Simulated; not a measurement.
# SrRhAl4Si2, r2SCAN: a self-consistent calculation at fixed positions

Program: an electronic-structure code (development build), plane waves with its own PAW datasets. The cell is a crystal's, with a point defect. It was generated, and needn't be a real material.

## Input

Lengths are in Å, energies in eV and positions fractional. Keys for the starting density, mixing and convergence are left out.

```yaml
crystal:
  lattice:
    - [4.184856, 0.018589, 0.017406]
    - [0.018589, 4.10639, 0.02655]
    - [0.03455, 0.0527, 8.019989]
  atoms:
    - { symbol: Sr, position: [0.949688, 0.981268, 0.524426] }
    - { symbol: Rh, position: [0.02057, 0.968618, 0.999073] }
    - { symbol: Al, position: [0.02549, 0.503398, 0.19462] }
    - { symbol: Al, position: [0.473421, 0.02232, 0.154716] }
    - { symbol: Al, position: [0.986238, 0.546197, 0.825263] }
    - { symbol: Al, position: [0.498528, 0.046082, 0.799743] }
    - { symbol: Si, position: [0.458512, 0.460839, 0.393357] }
    - { symbol: Si, position: [0.537983, 0.508985, 0.631887] }
kpoints:
  mp_grid: { grid: [4, 5, 3], shift: [0.0, 0.5, 0.5] }
magnetization:
  spin_polarized: false
scf:
  occupations: { method: fermi_dirac }
  lower_state_search: "off"
hamiltonian:
  pseudopotentials: { kind: paw }
  xc: r2scan
basis:
  ecutwfc: 500
```

## Result

- Free energy: -13411.5632 eV per cell, -1676.4454 eV per atom (its zero depends on the PAW datasets)
- Energy extrapolated to zero smearing: -13411.5385 eV per cell
- Valence electrons: 47
- k-points at the start of the run: 31
- Spin: not polarised

Electrons near each atom are the smooth valence density's integral over a sphere (radii in Å: Sr 1.40, Rh 1.40, Al 1.40, Si 1.40). The spheres may overlap, only waves up to 11 Å⁻¹ are summed, and the values aren't ionic charges.

| Atom | Electrons |
|---|---|
| Sr 1 | 8.29 |
| Rh 2 | 16.73 |
| Al 3 | 2.22 |
| Al 4 | 2.28 |
| Al 5 | 2.44 |
| Al 6 | 2.36 |
| Si 7 | 3.86 |
| Si 8 | 4.11 |

Long-wave Fourier components of the smooth valence density, as its integral over the cell times exp(-iG·r), in electrons:

| h k l | d, Å | Re | Im |
|---|---|---|---|
| 0 0 1 | 8.019 | 6.35 | 2.02 |
| 1 0 0 | 4.185 | 15.2 | -0.10 |
| 0 1 0 | 4.106 | 15.2 | 2.85 |
| 0 0 2 | 4.010 | 16.4 | -1.99 |
| 1 0 1 | 3.723 | 8.24 | -3.00 |
| 1 0 -1 | 3.697 | 10.8 | -4.00 |
| 0 1 1 | 3.674 | 8.73 | 2.98 |
| 0 1 -1 | 3.636 | 9.72 | 1.19 |
| 1 1 0 | 2.944 | 14.8 | 3.17 |
| 1 -1 0 | 2.918 | 14.7 | -3.11 |
| 1 0 2 | 2.907 | 15.0 | -1.00 |
| 0 1 2 | 2.888 | 14.6 | 1.22 |
| 1 0 -2 | 2.883 | 13.2 | 0.82 |
| 0 1 -2 | 2.850 | 13.7 | 3.84 |

This state isn't known to be the ground state.
